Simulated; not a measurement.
# Cs2TeBr6, a composed functional: a self-consistent calculation at fixed positions

Program: an electronic-structure code (development build), plane waves with its own PAW datasets. The cell is a known structure type with other elements put in, at an estimated volume. It was generated, and needn't be a real material.

## Input

Lengths are in Å, energies in eV and positions fractional. Keys for the starting density, mixing and convergence are left out.

```yaml
crystal:
  lattice:
    - [0.0, 5.322067, 5.322067]
    - [5.322067, 0.0, 5.322067]
    - [5.322067, 5.322067, 0.0]
  atoms:
    - { symbol: Cs, position: [0.25, 0.25, 0.25] }
    - { symbol: Cs, position: [0.75, 0.75, 0.75] }
    - { symbol: Te, position: [0.0, 0.0, 0.0] }
    - { symbol: Br, position: [0.76, 0.24, 0.24] }
    - { symbol: Br, position: [0.24, 0.76, 0.24] }
    - { symbol: Br, position: [0.24, 0.76, 0.76] }
    - { symbol: Br, position: [0.76, 0.24, 0.76] }
    - { symbol: Br, position: [0.24, 0.24, 0.76] }
    - { symbol: Br, position: [0.76, 0.76, 0.24] }
kpoints:
  mp_grid: { grid: [2, 2, 2], shift: [0, 0, 0] }
magnetization:
  spin_polarized: false
scf:
  occupations: { method: fermi_dirac, width: 0.0234 }
hamiltonian:
  pseudopotentials: { kind: paw }
  xc: { exchange: pbesol, correlation: pbesol, exx: { coeff: 0.442 } }
basis:
  ecutwfc: 420
```

## Result

The hybrid ran on the mesh above. Its free energy and density were then corrected to a 3×3×3 mesh, by adding the change that a PBEsol run showed between the two meshes.

- Free energy: -34805.7307 eV per cell, -3867.3034 eV per atom (its zero depends on the PAW datasets)
- Valence electrons: 76
- k-points at the start of the run: 3
- Spin: not polarised

Electrons near each atom are the smooth valence density's integral over a sphere (radii in Å: Cs 1.40, Te 1.40, Br 1.40). The spheres may overlap, only waves up to 11 Å⁻¹ are summed, and the values aren't ionic charges.

| Atom | Electrons |
|---|---|
| Cs 1 | 6.68 |
| Cs 2 | 6.68 |
| Te 3 | 14.05 |
| Br 4 | 6.16 |
| Br 5 | 6.16 |
| Br 6 | 6.16 |
| Br 7 | 6.16 |
| Br 8 | 6.16 |
| Br 9 | 6.16 |

Long-wave Fourier components of the smooth valence density, as its integral over the cell times exp(-iG·r), in electrons:

| h k l | d, Å | Re | Im |
|---|---|---|---|
| 0 0 1 | 6.145 | 15.7 | 0.00 |
| 0 1 0 | 6.145 | 15.7 | 0.00 |
| 1 0 0 | 6.145 | 15.7 | 0.00 |
| 1 1 1 | 6.145 | 15.7 | 0.00 |
| 0 1 1 | 5.322 | 11.5 | 0.00 |
| 1 0 1 | 5.322 | 11.5 | 0.00 |
| 1 1 0 | 5.322 | 11.5 | 0.00 |
| 1 2 1 | 3.763 | 11.5 | 0.00 |
| 2 1 1 | 3.763 | 11.5 | 0.00 |
| 0 1 -1 | 3.763 | 11.5 | 0.00 |
| 1 0 -1 | 3.763 | 11.5 | 0.00 |
| 1 1 2 | 3.763 | 11.5 | 0.00 |
| 1 -1 0 | 3.763 | 11.5 | 0.00 |
| 0 1 2 | 3.209 | 9.28 | 0.00 |

This state isn't known to be the ground state.
